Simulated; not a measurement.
# W2BiCuO8, PBE: a self-consistent calculation at fixed positions

Program: an electronic-structure code (development build), plane waves with its own PAW datasets. The cell is strained, with displaced atoms. It was generated, and needn't be a real material.

## Input

Lengths are in Å, energies in eV and positions fractional. Keys for the starting density, mixing and convergence are left out.

```yaml
crystal:
  lattice:
    - [5.969062, -0.009324, 0.028005]
    - [-2.080753, 5.863861, -0.043687]
    - [-0.13551, -2.181728, 4.478687]
  atoms:
    - { symbol: W, position: [0.040327, 0.588109, 0.356189] }
    - { symbol: W, position: [0.397591, 0.608675, 0.907664] }
    - { symbol: Bi, position: [0.71601, 0.116869, 0.626333] }
    - { symbol: Cu, position: [0.203096, 0.089357, 0.120345] }
    - { symbol: O, position: [0.156571, 0.782103, 0.163892] }
    - { symbol: O, position: [0.90712, 0.818812, 0.597037] }
    - { symbol: O, position: [0.777527, 0.355301, 0.08798] }
    - { symbol: O, position: [0.183832, 0.396753, 0.114256] }
    - { symbol: O, position: [0.455271, 0.328589, 0.666974] }
    - { symbol: O, position: [0.674299, 0.8294, 0.119524] }
    - { symbol: O, position: [0.03331, 0.426393, 0.607803] }
    - { symbol: O, position: [0.380465, 0.783654, 0.652236] }
kpoints:
  mp_grid: { grid: [3, 4, 4], shift: [0.0, 0.0, 0.5] }
magnetization:
  spin_polarized: false
scf:
  occupations: { method: fermi_dirac }
  lower_state_search: "off"
hamiltonian:
  pseudopotentials: { kind: paw }
  xc: pbe
basis:
  ecutwfc: 420
```

## Result

- Free energy: -44329.2725 eV per cell, -3694.1060 eV per atom (its zero depends on the PAW datasets)
- Energy extrapolated to zero smearing: -44329.2702 eV per cell
- Valence electrons: 110
- k-points at the start of the run: 24
- Spin: not polarised

Electrons near each atom are the smooth valence density's integral over a sphere (radii in Å: W 1.40, Bi 1.40, Cu 1.40, O 0.95). The spheres may overlap, only waves up to 11 Å⁻¹ are summed, and the values aren't ionic charges.

| Atom | Electrons |
|---|---|
| W 1 | 14.29 |
| W 2 | 13.37 |
| Bi 3 | 12.71 |
| Cu 4 | 18.45 |
| O 5 | 5.84 |
| O 6 | 5.67 |
| O 7 | 5.85 |
| O 8 | 5.91 |
| O 9 | 5.71 |
| O 10 | 5.80 |
| O 11 | 5.80 |
| O 12 | 5.71 |

Long-wave Fourier components of the smooth valence density, as the integral over the cell of the density times exp(-iG·r), in electrons:

| h k l | d, Å | Re | Im |
|---|---|---|---|
| 1 0 0 | 5.524 | 8.88 | -17.0 |
| 0 1 0 | 5.254 | -2.50 | 1.22 |
| 1 -1 0 | 4.827 | -8.16 | 5.36 |
| 0 1 -1 | 4.537 | 0.83 | 0.54 |
| 0 0 1 | 4.467 | 7.56 | -5.20 |
| 1 0 -1 | 3.840 | 6.61 | 1.95 |
| 1 -1 1 | 3.770 | 2.84 | -3.64 |
| 1 1 -1 | 3.291 | 16.7 | -37.0 |
| 1 1 0 | 3.243 | -0.64 | 2.73 |
| 1 0 1 | 3.195 | -18.6 | -33.2 |
| 2 -1 0 | 2.947 | -14.1 | -22.7 |
| 1 -2 1 | 2.946 | 18.7 | -23.5 |
| 1 -1 -1 | 2.940 | 28.7 | 2.91 |
| 0 2 -1 | 2.893 | 7.61 | 1.88 |

This state isn't known to be the ground state.
